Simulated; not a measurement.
# O4Au2K2Eu4, PBE +U: a self-consistent calculation at fixed positions

Program: an electronic-structure code (development build), plane waves with its own PAW datasets. The cell is a known structure type with other elements put in, then strained and with its atoms displaced. It was generated, and needn't be a real material.

## Input

Lengths are in Å, energies in eV and positions fractional. Keys for the starting density, mixing and convergence are left out.

```yaml
crystal:
  lattice:
    - [10.987157, 0.145324, -0.01094]
    - [0.077537, 5.872121, 0.158829]
    - [-0.004267, 0.116103, 4.280274]
  atoms:
    - { symbol: O, position: [0.155418, 0.75554, 0.031793] }
    - { symbol: O, position: [0.857645, 0.26441, 0.007328] }
    - { symbol: O, position: [0.662563, 0.727309, 0.51005] }
    - { symbol: O, position: [0.344352, 0.212836, 0.49973] }
    - { symbol: Au, position: [0.992432, 0.022834, 0.042] }
    - { symbol: Au, position: [0.48566, 0.50548, 0.502132] }
    - { symbol: K, position: [0.001897, 0.487391, 0.53352] }
    - { symbol: K, position: [0.506259, 0.055227, 0.947162] }
    - { symbol: Eu, position: [0.262663, 0.398673, 0.997341], spin: 7.0 }
    - { symbol: Eu, position: [0.723398, 0.594875, 0.014837], spin: 7.0 }
    - { symbol: Eu, position: [0.763147, 0.07651, 0.472987], spin: 7.0 }
    - { symbol: Eu, position: [0.231785, 0.892798, 0.495482], spin: 7.0 }
kpoints:
  mp_grid: { grid: [2, 3, 4], shift: [0.5, 0.0, 0.5] }
magnetization:
  spin_polarized: true
scf:
  occupations: { method: fermi_dirac }
hamiltonian:
  pseudopotentials: { kind: paw }
  xc: pbe
  hubbard:
    sites: [{ species: Eu, l: f, u_eff: 2.91 }]
    projectors: all-electron-ortho-atomic
basis:
  ecutwfc: 420
```

## Result

- Free energy: -66714.7095 eV per cell, -5559.5591 eV per atom (its zero depends on the PAW datasets)
- Energy extrapolated to zero smearing: -66714.6249 eV per cell
- Valence electrons: 148
- k-points at the start of the run: 12
- Spin: collinear
- Total spin moment of the cell: about 28.8 μB

Electrons near each atom are the smooth valence density's integral over a sphere (radii in Å: O 0.95, Au 1.40, K 1.40, Eu 1.40). The spheres may overlap, only waves up to 11 Å⁻¹ are summed, and the values aren't ionic charges. The spin moments are the program's own, from other spheres that don't overlap.

| Atom | Electrons | Spin moment, μB |
|---|---|---|
| O 1 | 5.57 | -0.04 |
| O 2 | 5.62 | -0.02 |
| O 3 | 5.60 | -0.08 |
| O 4 | 5.58 | -0.07 |
| Au 5 | 17.83 | 0.01 |
| Au 6 | 17.73 | -0.03 |
| K 7 | 7.86 | 0.02 |
| K 8 | 7.88 | 0.02 |
| Eu 9 | 14.90 | 6.66 |
| Eu 10 | 14.94 | 6.60 |
| Eu 11 | 14.92 | 6.65 |
| Eu 12 | 14.96 | 6.54 |

Long-wave Fourier components of the smooth valence density, as its integral over the cell times exp(-iG·r), in electrons:

| h k l | d, Å | Re | Im |
|---|---|---|---|
| 1 0 0 | 10.984 | -0.16 | -0.84 |
| 0 1 0 | 5.864 | 0.09 | -2.88 |
| 2 0 0 | 5.492 | -15.3 | 1.02 |
| 1 1 0 | 5.231 | 21.8 | 0.11 |
| 1 -1 0 | 5.117 | 23.6 | 2.82 |
| 0 0 1 | 4.276 | -0.85 | -4.62 |
| 2 1 0 | 4.063 | 23.9 | -5.68 |
| 1 0 -1 | 3.989 | 20.4 | 7.53 |
| 1 0 1 | 3.980 | 24.7 | -3.66 |
| 2 -1 0 | 3.957 | -26.0 | 7.49 |
| 3 0 0 | 3.661 | 2.43 | -0.04 |
| 0 1 1 | 3.547 | -0.15 | -10.4 |
| 1 1 1 | 3.389 | -7.75 | -9.07 |
| 2 0 -1 | 3.379 | 0.98 | -5.37 |

This state isn't known to be the ground state.
